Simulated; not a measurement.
# W2Eu2O8Au, r2SCAN: a self-consistent calculation at fixed positions

Program: an electronic-structure code (development build), plane waves with its own PAW datasets. The cell is a crystal's, with a point defect. It was generated, and needn't be a real material.

## Input

Lengths are in Å, energies in eV and positions fractional. Keys for the starting density, mixing and convergence are left out.

```yaml
crystal:
  lattice:
    - [-0.010406, 5.48532, 0.007281]
    - [5.58285, -0.010406, -0.005514]
    - [2.792307, 2.729422, -6.132568]
  atoms:
    - { symbol: W, position: [0.37591, 0.122511, 0.752532] }
    - { symbol: W, position: [0.619122, 0.879088, 0.241501] }
    - { symbol: Eu, position: [0.879286, 0.6225, 0.760935] }
    - { symbol: Eu, position: [0.111159, 0.357527, 0.259265] }
    - { symbol: O, position: [0.208289, 0.360861, 0.561571] }
    - { symbol: O, position: [0.857874, 0.187852, 0.085697] }
    - { symbol: O, position: [0.696217, 0.072997, 0.596958] }
    - { symbol: O, position: [0.563524, 0.720087, 0.083764] }
    - { symbol: O, position: [0.773499, 0.643067, 0.40809] }
    - { symbol: O, position: [0.150351, 0.800614, 0.910558] }
    - { symbol: O, position: [0.286218, 0.922435, 0.428221] }
    - { symbol: O, position: [0.438631, 0.270226, 0.919384] }
    - { symbol: Au, position: [0.86825, 0.060461, 0.846025] }
kpoints:
  mp_grid: { grid: [4, 4, 3], shift: [0.5, 0.5, 0.5] }
magnetization:
  spin_polarized: false
scf:
  occupations: { method: fermi_dirac }
  lower_state_search: standard
hamiltonian:
  pseudopotentials: { kind: paw }
  xc: r2scan
basis:
  ecutwfc: 500
```

## Result

- Free energy: -56056.7912 eV per cell, -4312.0609 eV per atom (its zero depends on the PAW datasets)
- Energy extrapolated to zero smearing: -56056.5871 eV per cell
- Valence electrons: 129
- k-points at the start of the run: 24
- Spin: not polarised

Electrons near each atom are the smooth valence density's integral over a sphere (radii in Å: W 1.40, Eu 1.40, O 0.95, Au 1.40). The spheres may overlap, only waves up to 11 Å⁻¹ are summed, and the values aren't ionic charges.

| Atom | Electrons |
|---|---|
| W 1 | 13.49 |
| W 2 | 13.62 |
| Eu 3 | 14.75 |
| Eu 4 | 14.64 |
| O 5 | 5.68 |
| O 6 | 5.83 |
| O 7 | 5.81 |
| O 8 | 5.83 |
| O 9 | 5.70 |
| O 10 | 5.79 |
| O 11 | 5.70 |
| O 12 | 5.75 |
| Au 13 | 18.49 |

Long-wave Fourier components of the smooth valence density, as its integral over the cell times exp(-iG·r), in electrons:

| h k l | d, Å | Re | Im |
|---|---|---|---|
| 0 0 1 | 6.133 | 10.1 | 13.6 |
| 0 1 1 | 5.085 | 14.5 | 10.2 |
| 0 1 0 | 5.077 | 17.0 | -6.73 |
| 1 0 0 | 5.012 | 11.0 | 11.7 |
| 1 0 1 | 5.003 | -3.25 | 17.0 |
| 1 -1 0 | 3.920 | 3.36 | 13.4 |
| 1 1 1 | 3.905 | -2.18 | 14.8 |
| 1 -1 -1 | 3.308 | -25.4 | 4.16 |
| 0 1 2 | 3.302 | -4.58 | 9.39 |
| 1 -1 1 | 3.298 | 31.0 | 7.16 |
| 0 1 -1 | 3.296 | 1.61 | -11.4 |
| 1 1 0 | 3.295 | -24.7 | 3.21 |
| 1 1 2 | 3.293 | 27.6 | 7.74 |
| 1 0 -1 | 3.283 | 7.59 | 0.70 |

This state isn't known to be the ground state.
